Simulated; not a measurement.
# SnYbNi2, r2SCAN +U: a self-consistent calculation at fixed positions

Program: an electronic-structure code (development build), plane waves with its own PAW datasets. The cell matches entry 1522917 of the Crystallography Open Database, at 1.032 times its volume per atom.

## Input

Lengths are in Å, energies in eV and positions fractional. Keys for the starting density, mixing and convergence are left out.

```yaml
crystal:
  lattice:
    - [0.0, 3.21062007, 3.21062007]
    - [3.21062007, 0.0, 3.21062007]
    - [3.21062007, 3.21062007, 0.0]
  atoms:
    - { symbol: Sn, position: [0.0, 0.0, 0.0] }
    - { symbol: Yb, position: [0.5, 0.5, 0.5] }
    - { symbol: Ni, position: [0.25, 0.25, 0.25] }
    - { symbol: Ni, position: [0.75, 0.75, 0.75] }
kpoints:
  mp_grid: { grid: [5, 5, 5], shift: [0.0, 0.0, 0.0] }
magnetization:
  spin_polarized: false
scf:
  occupations: { method: gaussian, width: 0.0102 }
hamiltonian:
  pseudopotentials: { kind: paw }
  xc: r2scan
  hubbard:
    projectors: all-electron-ortho-atomic
    sites:
      - { species: Ni, l: d, u_eff: 2.36 }
      - { species: Yb, l: f, u_eff: 4.07 }
basis:
  ecutwfc: 500
```

## Result

- Free energy: -31533.6380 eV per cell, -7883.4095 eV per atom (its zero depends on the PAW datasets)
- Energy extrapolated to zero smearing: -31533.6380 eV per cell
- Valence electrons: 74
- k-points at the start of the run: 10
- Spin: not polarised

Electrons near each atom are the smooth valence density's integral over a sphere (radii in Å: Sn 1.40, Yb 1.40, Ni 1.38). The spheres may overlap, only waves up to 11 Å⁻¹ are summed, and the values aren't ionic charges.

| Atom | Electrons |
|---|---|
| Sn 1 | 12.37 |
| Yb 2 | 22.31 |
| Ni 3 | 17.63 |
| Ni 4 | 17.63 |

Eigenvalues of the Hubbard occupation matrices (for one spin):

- Yb 2 4f: 0.98 0.98 0.98 0.99 0.99 0.99 0.99
- Ni 3 3d: 0.88 0.88 0.92 0.92 0.92
- Ni 4 3d: 0.88 0.88 0.92 0.92 0.92

Long-wave Fourier components of the smooth valence density, as its integral over the cell times exp(-iG·r), in electrons:

| h k l | d, Å | Re | Im |
|---|---|---|---|
| 0 0 1 | 3.707 | -8.85 | 0.00 |
| 0 1 0 | 3.707 | -8.85 | 0.00 |
| 1 0 0 | 3.707 | -8.85 | 0.00 |
| 1 1 1 | 3.707 | -8.85 | 0.00 |
| 0 1 1 | 3.211 | -2.48 | 0.00 |
| 1 0 1 | 3.211 | -2.48 | 0.00 |
| 1 1 0 | 3.211 | -2.48 | 0.00 |
| 0 1 -1 | 2.270 | 42.8 | 0.00 |
| 1 0 -1 | 2.270 | 42.8 | 0.00 |
| 1 1 2 | 2.270 | 42.8 | 0.00 |
| 1 2 1 | 2.270 | 42.8 | 0.00 |
| 1 -1 0 | 2.270 | 42.8 | 0.00 |
| 2 1 1 | 2.270 | 42.8 | 0.00 |
| 0 1 2 | 1.936 | -6.57 | 0.00 |

This state isn't known to be the ground state.
